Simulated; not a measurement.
# Be8B2, a composed functional: a self-consistent calculation at fixed positions

Program: an electronic-structure code (development build), plane waves with its own PAW datasets. The cell is strained, with displaced atoms. It was generated, and needn't be a real material.

## Input

Lengths are in Å, energies in eV and positions fractional. Keys for the starting density, mixing and convergence are left out.

```yaml
crystal:
  lattice:
    - [3.47386, -0.016371, -0.00311]
    - [-0.016371, 3.514388, 0.02132]
    - [-0.006508, 0.044614, 7.11299]
  atoms:
    - { symbol: Be, position: [0.001629, 0.031164, 0.011266] }
    - { symbol: Be, position: [0.527944, 0.494233, 0.000334] }
    - { symbol: Be, position: [0.983992, 0.474524, 0.467184] }
    - { symbol: Be, position: [0.523776, 0.021229, 0.530589] }
    - { symbol: B, position: [0.004706, 0.543218, 0.19674] }
    - { symbol: B, position: [0.495579, 0.035935, 0.821669] }
    - { symbol: Be, position: [0.971475, 0.006354, 0.29676] }
    - { symbol: Be, position: [0.506723, 0.471772, 0.269238] }
    - { symbol: Be, position: [0.52341, 0.501333, 0.68144] }
    - { symbol: Be, position: [0.97656, 0.978625, 0.685738] }
kpoints:
  mp_grid: { grid: [5, 5, 3], shift: [0.5, 0.5, 0.0] }
magnetization:
  spin_polarized: false
scf:
  occupations: { method: gaussian, width: 0.0213 }
  lower_state_search: "off"
hamiltonian:
  pseudopotentials: { kind: paw }
  xc: { exchange: r2scan, correlation: pbe }
basis:
  ecutwfc: 500
```

## Result

- Free energy: -1058.9695 eV per cell, -105.8970 eV per atom (its zero depends on the PAW datasets)
- Energy extrapolated to zero smearing: -1058.9692 eV per cell
- Valence electrons: 22
- k-points at the start of the run: 38
- Spin: not polarised

Electrons near each atom are the smooth valence density's integral over a sphere (radii in Å: Be 1.31, B 1.15). The spheres may overlap, only waves up to 11 Å⁻¹ are summed, and the values aren't ionic charges.

| Atom | Electrons |
|---|---|
| Be 1 | 2.03 |
| Be 2 | 2.13 |
| Be 3 | 2.42 |
| Be 4 | 2.42 |
| B 5 | 3.25 |
| B 6 | 3.00 |
| Be 7 | 2.54 |
| Be 8 | 2.59 |
| Be 9 | 2.39 |
| Be 10 | 2.38 |

Long-wave Fourier components of the smooth valence density, as its integral over the cell times exp(-iG·r), in electrons:

| h k l | d, Å | Re | Im |
|---|---|---|---|
| 0 0 1 | 7.113 | 0.04 | -0.44 |
| 0 0 2 | 3.556 | -1.97 | -0.42 |
| 0 1 0 | 3.514 | 0.00 | -0.46 |
| 1 0 0 | 3.474 | 0.01 | 0.74 |
| 0 1 1 | 3.166 | 0.56 | 3.18 |
| 0 1 -1 | 3.135 | -0.47 | -3.03 |
| 1 0 -1 | 3.123 | -0.23 | 2.92 |
| 1 0 1 | 3.119 | -0.35 | -3.48 |
| 0 1 2 | 2.515 | 0.71 | 1.02 |
| 1 0 -2 | 2.487 | -0.27 | 1.14 |
| 0 1 -2 | 2.484 | -0.22 | -1.46 |
| 1 0 2 | 2.483 | -0.12 | -1.00 |
| 1 -1 0 | 2.482 | -0.79 | -0.60 |
| 1 1 0 | 2.459 | -0.74 | 0.62 |

This state isn't known to be the ground state.
